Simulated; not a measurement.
# IrO6Ba2Sr, a composed functional: a self-consistent calculation at fixed positions

Program: an electronic-structure code (development build), plane waves with its own PAW datasets. The cell is strained, with displaced atoms. It was generated, and needn't be a real material.

## Input

Lengths are in Å, energies in eV and positions fractional. Keys for the starting density, mixing and convergence are left out.

```yaml
crystal:
  lattice:
    - [6.116507, -0.026823, 0.01581]
    - [2.990427, 5.413449, 0.035677]
    - [3.01905, 1.804369, 5.102764]
  atoms:
    - { symbol: Ir, position: [0.486634, 0.486415, 0.505925] }
    - { symbol: O, position: [0.723228, 0.731551, 0.268817] }
    - { symbol: O, position: [0.29007, 0.738392, 0.695116] }
    - { symbol: O, position: [0.733565, 0.287286, 0.704253] }
    - { symbol: O, position: [0.290683, 0.26249, 0.734006] }
    - { symbol: O, position: [0.271753, 0.746515, 0.274989] }
    - { symbol: O, position: [0.717923, 0.280125, 0.271964] }
    - { symbol: Ba, position: [0.257273, 0.25183, 0.250251] }
    - { symbol: Ba, position: [0.748758, 0.763853, 0.742414] }
    - { symbol: Sr, position: [0.985808, 0.004, 0.02121] }
kpoints:
  mp_grid: { grid: [2, 2, 2], shift: [0, 0, 0] }
magnetization:
  spin_polarized: false
scf:
  occupations: { method: fermi_dirac }
hamiltonian:
  pseudopotentials: { kind: paw }
  xc:
    exchange: hjs_pbesol
    correlation: pbesol
    exx: { coeff: 0.164, omega: 0.263 }
basis:
  ecutwfc: 420
```

## Result

The hybrid ran on the mesh above. Its free energy and density were then corrected to a 4×4×4 mesh, by adding the change that a PBEsol run showed between the two meshes.

- Free energy: -30464.2681 eV per cell, -3046.4268 eV per atom (its zero depends on the PAW datasets)
- Valence electrons: 83
- k-points at the start of the run: 8
- Spin: not polarised

Electrons near each atom are the smooth valence density's integral over a sphere (radii in Å: Ir 1.40, O 0.95, Ba 1.40, Sr 1.40). The spheres may overlap, only waves up to 11 Å⁻¹ are summed, and the values aren't ionic charges.

| Atom | Electrons |
|---|---|
| Ir 1 | 16.67 |
| O 2 | 5.60 |
| O 3 | 5.60 |
| O 4 | 5.62 |
| O 5 | 5.70 |
| O 6 | 5.63 |
| O 7 | 5.65 |
| Ba 8 | 7.28 |
| Ba 9 | 7.28 |
| Sr 10 | 8.23 |

Long-wave Fourier components of the smooth valence density, as its integral over the cell times exp(-iG·r), in electrons:

| h k l | d, Å | Re | Im |
|---|---|---|---|
| 0 1 0 | 5.102 | -9.65 | -1.03 |
| 0 0 1 | 5.085 | -12.9 | -1.00 |
| 1 0 0 | 5.069 | -12.7 | -0.19 |
| 1 1 1 | 5.003 | -12.1 | -1.96 |
| 0 1 1 | 4.436 | 19.2 | -0.92 |
| 1 0 1 | 4.381 | 19.1 | 0.05 |
| 1 1 0 | 4.341 | 18.8 | 1.35 |
| 1 -1 0 | 3.137 | 13.8 | -0.91 |
| 1 0 -1 | 3.115 | 14.0 | 2.61 |
| 0 1 -1 | 3.110 | 13.4 | 0.98 |
| 1 1 2 | 3.098 | 14.1 | -1.71 |
| 1 2 1 | 3.091 | 13.0 | -0.03 |
| 2 1 1 | 3.058 | 13.4 | 3.01 |
| 1 -1 -1 | 2.677 | -1.75 | 0.44 |

This state isn't known to be the ground state.
